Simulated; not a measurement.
# ZnBi2O6, PBEsol: a self-consistent calculation at fixed positions

Program: an electronic-structure code (development build), plane waves with its own PAW datasets. The cell is a known structure type with other elements put in, at an estimated volume. It was generated, and needn't be a real material.

## Input

Lengths are in Å, energies in eV and positions fractional. Keys for the starting density, mixing and convergence are left out.

```yaml
crystal:
  lattice:
    - [2.666187, 4.617972, 0.0]
    - [-2.666187, 4.617972, 0.0]
    - [0.0, 0.0, 5.139314]
  atoms:
    - { symbol: Zn, position: [0.0, 0.0, 0.0] }
    - { symbol: Bi, position: [0.33333, 0.33334, 0.5] }
    - { symbol: Bi, position: [0.66667, 0.66666, 0.5] }
    - { symbol: O, position: [0.6278, 0.3722, 0.2764] }
    - { symbol: O, position: [0.0, 0.6278, 0.2764] }
    - { symbol: O, position: [0.3722, 0.0, 0.2764] }
    - { symbol: O, position: [0.0, 0.3722, 0.7236] }
    - { symbol: O, position: [0.3722, 0.6278, 0.7236] }
    - { symbol: O, position: [0.6278, 0.0, 0.7236] }
kpoints:
  mp_grid: { grid: [4, 4, 4], shift: [0.0, 0.0, 0.5] }
magnetization:
  spin_polarized: false
scf:
  occupations: { method: methfessel_paxton, width: 0.1379 }
  lower_state_search: "off"
hamiltonian:
  pseudopotentials: { kind: paw }
  xc: pbesol
basis:
  ecutwfc: 420
```

## Result

- Free energy: -31120.7093 eV per cell, -3457.8566 eV per atom (its zero depends on the PAW datasets)
- Energy extrapolated to zero smearing: -31120.7093 eV per cell
- Valence electrons: 78
- k-points at the start of the run: 10
- Spin: not polarised

Electrons near each atom are the smooth valence density's integral over a sphere (radii in Å: Zn 1.40, Bi 1.40, O 0.95). The spheres may overlap, only waves up to 11 Å⁻¹ are summed, and the values aren't ionic charges.

| Atom | Electrons |
|---|---|
| Zn 1 | 10.55 |
| Bi 2 | 13.53 |
| Bi 3 | 13.53 |
| O 4 | 5.68 |
| O 5 | 5.68 |
| O 6 | 5.68 |
| O 7 | 5.68 |
| O 8 | 5.68 |
| O 9 | 5.68 |

Long-wave Fourier components of the smooth valence density, as the integral over the cell of the density times exp(-iG·r), in electrons:

| h k l | d, Å | Re | Im |
|---|---|---|---|
| 0 0 1 | 5.139 | -18.1 | 0.00 |
| 0 1 0 | 4.618 | -5.11 | 0.00 |
| 1 0 0 | 4.618 | -5.11 | 0.00 |
| 1 1 0 | 4.618 | -5.11 | 0.00 |
| 0 1 1 | 3.435 | 18.2 | 0.00 |
| 0 1 -1 | 3.435 | 18.2 | 0.00 |
| 1 0 1 | 3.435 | 18.2 | 0.00 |
| 1 0 -1 | 3.435 | 18.2 | 0.00 |
| 1 1 1 | 3.435 | 18.2 | 0.00 |
| 1 1 -1 | 3.435 | 18.2 | 0.00 |
| 1 2 0 | 2.666 | 9.76 | 0.00 |
| 1 -1 0 | 2.666 | 9.76 | 0.00 |
| 2 1 0 | 2.666 | 9.76 | 0.00 |
| 0 0 2 | 2.570 | -1.60 | 0.00 |

This state isn't known to be the ground state.
